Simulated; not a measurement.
# NbS2Na, r2SCAN with spin-orbit coupling: a self-consistent calculation at fixed positions

Program: an electronic-structure code (development build), plane waves with its own PAW datasets. The cell is a known structure type with other elements put in, then strained and with its atoms displaced. It was generated, and needn't be a real material.

## Input

Lengths are in Å, energies in eV and positions fractional. Keys for the starting density, mixing and convergence are left out.

```yaml
crystal:
  lattice:
    - [1.634261, 2.838336, 0.003797]
    - [-1.674307, 2.861457, 0.004433]
    - [0.012016, -1.889977, 7.039239]
  atoms:
    - { symbol: Nb, position: [0.972521, 0.037445, 0.012985], spin: 1, spin_axis: [0.00165, -0.25931, 0.96579] }
    - { symbol: S, position: [0.57988, 0.577802, 0.830918] }
    - { symbol: Na, position: [0.769757, 0.858982, 0.492298] }
    - { symbol: S, position: [0.401281, 0.38417, 0.189427] }
kpoints:
  mp_grid: { grid: [6, 6, 3], shift: [0.0, 0.0, 0.0] }
magnetization:
  noncollinear: true
  spin_orbit: true
scf:
  occupations: { method: gaussian, width: 0.0395 }
hamiltonian:
  pseudopotentials: { kind: paw_fr }
  xc: r2scan
basis:
  ecutwfc: 500
```

## Result

- Free energy: -7860.2712 eV per cell, -1965.0678 eV per atom (its zero depends on the PAW datasets)
- Energy extrapolated to zero smearing: -7860.2710 eV per cell
- Valence electrons: 34
- k-points at the start of the run: 108
- Spin: spinor wavefunctions, with every site's spin moment under 0.01 μB

Electrons near each atom are the smooth valence density's integral over a sphere (radii in Å: Nb 1.40, S 1.32, Na 1.40). The spheres may overlap, only waves up to 11 Å⁻¹ are summed, and the values aren't ionic charges.

| Atom | Electrons |
|---|---|
| Nb 1 | 12.34 |
| S 2 | 5.92 |
| Na 3 | 8.29 |
| S 4 | 6.00 |

Long-wave Fourier components of the smooth valence density, as the integral over the cell of the density times exp(-iG·r), in electrons:

| h k l | d, Å | Re | Im |
|---|---|---|---|
| 0 0 1 | 7.042 | 7.53 | -1.61 |
| 0 0 2 | 3.521 | 10.5 | -0.05 |
| 0 1 0 | 2.853 | 6.38 | 3.02 |
| 1 1 -1 | 2.823 | 7.51 | -5.60 |
| 1 0 0 | 2.819 | 2.98 | 7.33 |
| 0 1 -1 | 2.776 | 2.69 | -5.68 |
| 1 1 0 | 2.753 | 3.59 | 4.58 |
| 1 0 -1 | 2.745 | 5.46 | -4.70 |
| 0 1 1 | 2.530 | -1.67 | -6.94 |
| 1 0 1 | 2.505 | 1.89 | -5.59 |
| 1 1 -2 | 2.505 | -1.72 | 4.29 |
| 0 1 -2 | 2.377 | 12.1 | 4.62 |
| 1 1 1 | 2.366 | 12.3 | -4.50 |
| 1 0 -2 | 2.358 | 8.80 | 8.00 |

This state isn't known to be the ground state.
